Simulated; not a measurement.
# Ag3Y2FIn3, r2SCAN: a self-consistent calculation at fixed positions

Program: an electronic-structure code (development build), plane waves with its own PAW datasets. The cell is a crystal's, with a point defect. It was generated, and needn't be a real material.

## Input

Lengths are in Å, energies in eV and positions fractional. Keys for the starting density, mixing and convergence are left out.

```yaml
crystal:
  lattice:
    - [3.768044, 6.496534, 0.001051]
    - [-3.7576, 6.490505, 0.007595]
    - [-0.003324, 0.002536, 3.811968]
  atoms:
    - { symbol: Ag, position: [0.329093, 0.329006, 0.003805] }
    - { symbol: Ag, position: [0.670953, 0.673582, 0.998619] }
    - { symbol: "Y", position: [0.597589, 0.407807, 0.497245] }
    - { symbol: "Y", position: [0.425195, 0.000356, 0.489365] }
    - { symbol: F, position: [0.990338, 0.588163, 0.48961] }
    - { symbol: Ag, position: [0.997501, 0.005284, 0.493281] }
    - { symbol: In, position: [0.248904, 0.747495, 0.015078] }
    - { symbol: In, position: [0.744418, 0.00378, 0.984437] }
    - { symbol: In, position: [0.008248, 0.240332, 0.000307] }
kpoints:
  mp_grid: { grid: [3, 3, 5], shift: [0.5, 0.5, 0.5] }
magnetization:
  spin_polarized: false
scf:
  occupations: { method: fermi_dirac }
  lower_state_search: "off"
hamiltonian:
  pseudopotentials: { kind: paw }
  xc: r2scan
basis:
  ecutwfc: 500
```

## Result

- Free energy: -48177.3423 eV per cell, -5353.0380 eV per atom (its zero depends on the PAW datasets)
- Energy extrapolated to zero smearing: -48177.2708 eV per cell
- Valence electrons: 125
- k-points at the start of the run: 23
- Spin: not polarised

Electrons near each atom are the smooth valence density's integral over a sphere (radii in Å: Ag 1.40, Y 1.40, F 0.96, In 1.40). The spheres may overlap, only waves up to 11 Å⁻¹ are summed, and the values aren't ionic charges.

| Atom | Electrons |
|---|---|
| Ag 1 | 18.19 |
| Ag 2 | 18.18 |
| Y 3 | 8.87 |
| Y 4 | 8.91 |
| F 5 | 6.61 |
| Ag 6 | 18.43 |
| In 7 | 11.56 |
| In 8 | 11.64 |
| In 9 | 11.62 |

Long-wave Fourier components of the smooth valence density, as its integral over the cell times exp(-iG·r), in electrons:

| h k l | d, Å | Re | Im |
|---|---|---|---|
| 1 0 0 | 6.516 | 3.09 | 1.19 |
| 0 1 0 | 6.507 | 8.63 | -2.12 |
| 1 1 0 | 6.494 | 4.47 | -1.06 |
| 0 0 1 | 3.812 | 22.5 | -1.79 |
| 1 -1 0 | 3.763 | 26.4 | 6.36 |
| 2 1 0 | 3.755 | 27.2 | -6.85 |
| 1 2 0 | 3.750 | 25.6 | 4.42 |
| 0 1 1 | 3.292 | -13.0 | 0.73 |
| 1 0 -1 | 3.292 | -12.5 | -1.21 |
| 1 1 1 | 3.289 | -16.2 | -0.25 |
| 1 0 1 | 3.289 | -16.6 | -2.15 |
| 0 1 -1 | 3.286 | -14.1 | 0.01 |
| 1 1 -1 | 3.285 | -15.3 | 1.09 |
| 2 0 0 | 3.258 | 1.80 | -1.16 |

This state isn't known to be the ground state.
